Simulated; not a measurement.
# C3Mn2Ho2, PBE: a self-consistent calculation at fixed positions

Program: an electronic-structure code (development build), plane waves with its own PAW datasets. The cell is a known structure type with other elements put in, at an estimated volume. It was generated, and needn't be a real material.

## Input

Lengths are in Å, energies in eV and positions fractional. Keys for the starting density, mixing and convergence are left out.

```yaml
crystal:
  lattice:
    - [0.0, 3.26295105, 0.0]
    - [5.70768285, -1.63147552, 0.0]
    - [2.04833933, 0.0, -5.17271552]
  atoms:
    - { symbol: C, position: [0.7501, 0.5002, 0.7278] }
    - { symbol: C, position: [0.2499, 0.4998, 0.2722] }
    - { symbol: C, position: [0.0, 0.0, 0.0] }
    - { symbol: Mn, position: [0.1511, 0.3022, 0.6689], spin: 4.5 }
    - { symbol: Mn, position: [0.8489, 0.6978, 0.3311], spin: -4.5 }
    - { symbol: Ho, position: [0.3902, 0.7804, 0.8301], spin: 4.0 }
    - { symbol: Ho, position: [0.6098, 0.2196, 0.1699], spin: -4.0 }
kpoints:
  mp_grid: { grid: [6, 4, 4], shift: [0.5, 0.5, 0.0] }
magnetization:
  spin_polarized: true
scf:
  occupations: { method: fermi_dirac }
hamiltonian:
  pseudopotentials: { kind: paw }
  xc: pbe
basis:
  ecutwfc: 420
```

## Result

- Free energy: -31190.0442 eV per cell, -4455.7206 eV per atom (its zero depends on the PAW datasets)
- Energy extrapolated to zero smearing: -31189.9514 eV per cell
- Valence electrons: 84
- k-points at the start of the run: 48
- Spin: collinear
- Total spin moment of the cell: about 0.0 μB

Electrons near each atom are the smooth valence density's integral over a sphere (radii in Å: C 1.06, Mn 1.40, Ho 1.40). The spheres may overlap, only waves up to 11 Å⁻¹ are summed, and the values aren't ionic charges. The spin moments are the program's own, from other spheres that don't overlap.

| Atom | Electrons | Spin moment, μB |
|---|---|---|
| C 1 | 3.76 | -0.06 |
| C 2 | 3.76 | 0.06 |
| C 3 | 3.80 | 0.00 |
| Mn 4 | 14.92 | 1.61 |
| Mn 5 | 14.92 | -1.61 |
| Ho 6 | 19.05 | 3.76 |
| Ho 7 | 19.05 | -3.76 |

Long-wave Fourier components of the smooth valence density, as its integral over the cell times exp(-iG·r), in electrons:

| h k l | d, Å | Re | Im |
|---|---|---|---|
| 0 1 0 | 5.307 | -5.16 | 0.00 |
| 0 0 1 | 5.173 | 6.84 | 0.00 |
| 0 1 1 | 4.660 | 2.96 | 0.00 |
| 0 1 -1 | 3.167 | 15.5 | 0.00 |
| 1 0 0 | 3.119 | -6.40 | 0.00 |
| 1 -1 0 | 3.119 | -6.40 | 0.00 |
| 0 2 1 | 2.820 | -21.1 | 0.00 |
| 1 0 1 | 2.809 | 11.0 | 0.00 |
| 1 -1 -1 | 2.809 | 11.0 | 0.00 |
| 0 1 2 | 2.759 | -29.7 | 0.00 |
| 0 2 0 | 2.653 | -31.8 | 0.00 |
| 0 0 2 | 2.586 | -24.5 | 0.00 |
| 1 0 -1 | 2.552 | -34.8 | 0.00 |
| 1 -1 1 | 2.552 | -34.8 | 0.00 |

This state isn't known to be the ground state. An open f shell has many self-consistent states, and a run often ends in a higher one.
